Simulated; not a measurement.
# Sm2Au6, a composed functional: a self-consistent calculation at fixed positions

Program: an electronic-structure code (development build), plane waves with its own PAW datasets. The cell matches entry 1510513 of the Crystallography Open Database, at 1.029 times its volume per atom.

## Input

Lengths are in Å, energies in eV and positions fractional. Keys for the starting density, mixing and convergence are left out.

```yaml
crystal:
  lattice:
    - [6.459064, 0.0, 0.0]
    - [0.0, 5.014181, 0.0]
    - [0.0, 0.0, 5.11717]
  atoms:
    - { symbol: Sm, position: [0.0, 0.0, 0.655] }
    - { symbol: Sm, position: [0.5, 0.5, 0.345] }
    - { symbol: Au, position: [0.0, 0.5, 0.345] }
    - { symbol: Au, position: [0.5, 0.0, 0.655] }
    - { symbol: Au, position: [0.25, 0.0, 0.155] }
    - { symbol: Au, position: [0.75, 0.0, 0.155] }
    - { symbol: Au, position: [0.75, 0.5, 0.845] }
    - { symbol: Au, position: [0.25, 0.5, 0.845] }
kpoints:
  mp_grid: { grid: [3, 4, 4], shift: [0.5, 0.0, 0.5] }
magnetization:
  spin_polarized: false
scf:
  occupations: { method: fermi_dirac }
  lower_state_search: "off"
hamiltonian:
  pseudopotentials: { kind: paw }
  xc: { exchange: { slater: 0.81, pbe: 0.19 }, correlation: lda }
basis:
  ecutwfc: 420
```

## Result

- Free energy: -93814.4909 eV per cell, -11726.8114 eV per atom (its zero depends on the PAW datasets)
- Energy extrapolated to zero smearing: -93813.6487 eV per cell
- Valence electrons: 146
- k-points at the start of the run: 12
- Spin: not polarised

Electrons near each atom are the smooth valence density's integral over a sphere (radii in Å: Sm 1.40, Au 1.40). The spheres may overlap, only waves up to 11 Å⁻¹ are summed, and the values aren't ionic charges.

| Atom | Electrons |
|---|---|
| Sm 1 | 13.74 |
| Sm 2 | 13.74 |
| Au 3 | 17.83 |
| Au 4 | 17.83 |
| Au 5 | 17.85 |
| Au 6 | 17.85 |
| Au 7 | 17.85 |
| Au 8 | 17.85 |

Long-wave Fourier components of the smooth valence density, as its integral over the cell times exp(-iG·r), in electrons:

| h k l | d, Å | Re | Im |
|---|---|---|---|
| 0 0 1 | 5.117 | 3.82 | 0.00 |
| 1 0 1 | 4.011 | 0.00 | -5.66 |
| 1 0 -1 | 4.011 | 0.00 | 5.66 |
| 1 1 0 | 3.961 | -6.81 | 0.00 |
| 1 -1 0 | 3.961 | -6.81 | 0.00 |
| 0 1 1 | 3.581 | 0.00 | -5.63 |
| 0 1 -1 | 3.581 | 0.00 | 5.63 |
| 2 0 0 | 3.229 | -6.35 | 0.00 |
| 1 1 1 | 3.132 | 3.59 | 0.00 |
| 1 1 -1 | 3.132 | 3.59 | 0.00 |
| 1 -1 1 | 3.132 | 3.59 | 0.00 |
| 1 -1 -1 | 3.132 | 3.59 | 0.00 |
| 2 0 1 | 2.731 | -44.9 | 0.00 |
| 2 0 -1 | 2.731 | -44.9 | 0.00 |

This state isn't known to be the ground state.
